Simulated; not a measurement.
# O2Ho2Se, PBEsol +U: a self-consistent calculation at fixed positions

Program: an electronic-structure code (development build), plane waves with its own PAW datasets. The cell matches entry 2310836 of the Crystallography Open Database, at 1.008 times its volume per atom.

## Input

Lengths are in Å, energies in eV and positions fractional. Keys for the starting density, mixing and convergence are left out.

```yaml
crystal:
  lattice:
    - [3.81733738, 0.0, 0.0]
    - [-1.90866869, 3.30591244, 0.0]
    - [0.0, 0.0, 6.78437214]
  atoms:
    - { symbol: O, position: [0.3333, 0.6667, 0.62], spin: 0.0 }
    - { symbol: O, position: [0.6667, 0.3333, 0.38], spin: 0.0 }
    - { symbol: Ho, position: [0.3333, 0.6667, 0.29], spin: 4.0 }
    - { symbol: Ho, position: [0.6667, 0.3333, 0.71], spin: -4.0 }
    - { symbol: Se, position: [0.0, 0.0, 0.0], spin: 0.0 }
kpoints:
  mp_grid: { grid: [5, 5, 3], shift: [0.0, 0.0, 0.0] }
magnetization:
  spin_polarized: true
scf:
  occupations: { method: gaussian, width: 0.2402 }
hamiltonian:
  pseudopotentials: { kind: paw }
  xc: pbesol
  hubbard:
    projectors: atomic
    sites: [{ species: Ho, l: f, u: 7.16, j: 0.98 }]
basis:
  ecutwfc: 420
```

## Result

- Free energy: -28973.2937 eV per cell, -5794.6587 eV per atom (its zero depends on the PAW datasets)
- Energy extrapolated to zero smearing: -28973.2937 eV per cell
- Valence electrons: 70
- k-points at the start of the run: 38 (the crystal's symmetry wasn't imposed)
- Spin: collinear
- Total spin moment of the cell: about 0.0 μB

Electrons near each atom are the smooth valence density's integral over a sphere (radii in Å: O 0.95, Ho 1.40, Se 1.40). The spheres may overlap, only waves up to 11 Å⁻¹ are summed, and the values aren't ionic charges. The spin moments are the program's own, from other spheres that don't overlap.

| Atom | Electrons | Spin moment, μB |
|---|---|---|
| O 1 | 5.70 | 0.01 |
| O 2 | 5.70 | -0.01 |
| Ho 3 | 18.89 | 3.95 |
| Ho 4 | 18.89 | -3.95 |
| Se 5 | 15.22 | 0.00 |

Long-wave Fourier components of the smooth valence density, as its integral over the cell times exp(-iG·r), in electrons:

| h k l | d, Å | Re | Im |
|---|---|---|---|
| 0 0 1 | 6.784 | -2.89 | 0.00 |
| 0 0 2 | 3.392 | -12.9 | 0.00 |
| 0 1 0 | 3.306 | -7.52 | 0.00 |
| 1 0 0 | 3.306 | -7.52 | 0.00 |
| 1 -1 0 | 3.306 | -7.55 | 0.00 |
| 0 1 1 | 2.972 | 34.5 | 0.00 |
| 0 1 -1 | 2.972 | 0.56 | 0.00 |
| 1 0 1 | 2.972 | 0.56 | 0.00 |
| 1 0 -1 | 2.972 | 34.5 | 0.00 |
| 1 -1 1 | 2.972 | 34.5 | 0.00 |
| 1 -1 -1 | 2.972 | 0.57 | 0.00 |
| 0 1 2 | 2.368 | 15.7 | 0.00 |
| 0 1 -2 | 2.368 | 21.4 | 0.00 |
| 1 0 2 | 2.368 | 21.4 | 0.00 |

This state isn't known to be the ground state. An open f shell has many self-consistent states, and a run often ends in a higher one.
